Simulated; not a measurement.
# Sb2Te2La2, r2SCAN: a self-consistent calculation at fixed positions

Program: an electronic-structure code (development build), plane waves with its own PAW datasets. The cell is a known structure type with other elements put in, then strained and with its atoms displaced. It was generated, and needn't be a real material.

## Input

Lengths are in Å, energies in eV and positions fractional. Keys for the starting density, mixing and convergence are left out.

```yaml
crystal:
  lattice:
    - [4.641967, -0.026484, 0.017654]
    - [-0.026484, 4.503471, -0.021096]
    - [0.037025, -0.044244, 9.550487]
  atoms:
    - { symbol: Sb, position: [0.037445, 0.013935, 0.949396] }
    - { symbol: Sb, position: [0.541358, 0.460103, 0.054823] }
    - { symbol: Te, position: [0.977368, 0.564072, 0.654786] }
    - { symbol: Te, position: [0.433839, 0.021185, 0.331077] }
    - { symbol: La, position: [0.043955, 0.526974, 0.301357] }
    - { symbol: La, position: [0.472966, 0.027252, 0.732849] }
kpoints:
  mp_grid: { grid: [4, 4, 2], shift: [0.5, 0.0, 0.0] }
magnetization:
  spin_polarized: false
scf:
  occupations: { method: fermi_dirac, width: 0.0399 }
  lower_state_search: "off"
hamiltonian:
  pseudopotentials: { kind: paw }
  xc: r2scan
basis:
  ecutwfc: 500
```

## Result

- Free energy: -39523.5088 eV per cell, -6587.2515 eV per atom (its zero depends on the PAW datasets)
- Energy extrapolated to zero smearing: -39523.5009 eV per cell
- Valence electrons: 84
- k-points at the start of the run: 16
- Spin: not polarised

Electrons near each atom are the smooth valence density's integral over a sphere (radii in Å: Sb 1.40, Te 1.40, La 1.40). The spheres may overlap, only waves up to 11 Å⁻¹ are summed, and the values aren't ionic charges.

| Atom | Electrons |
|---|---|
| Sb 1 | 13.08 |
| Sb 2 | 13.00 |
| Te 3 | 14.22 |
| Te 4 | 14.30 |
| La 5 | 8.22 |
| La 6 | 8.19 |

Long-wave Fourier components of the smooth valence density, as its integral over the cell times exp(-iG·r), in electrons:

| h k l | d, Å | Re | Im |
|---|---|---|---|
| 0 0 1 | 9.550 | 6.72 | -0.59 |
| 0 0 2 | 4.775 | -4.96 | 1.24 |
| 1 0 0 | 4.642 | 0.91 | -6.11 |
| 0 1 0 | 4.503 | 1.20 | -0.62 |
| 1 0 1 | 4.187 | -6.86 | 17.0 |
| 1 0 -1 | 4.162 | 2.03 | -12.4 |
| 0 1 -1 | 4.088 | 5.85 | -4.91 |
| 0 1 1 | 4.059 | -1.75 | -6.15 |
| 1 0 2 | 3.341 | 11.0 | 1.13 |
| 1 0 -2 | 3.316 | -6.01 | 6.04 |
| 0 1 -2 | 3.291 | -5.48 | -28.3 |
| 0 1 2 | 3.261 | 1.15 | 22.1 |
| 1 -1 0 | 3.251 | -8.31 | -17.5 |
| 1 1 0 | 3.214 | -9.32 | -1.42 |

This state isn't known to be the ground state.
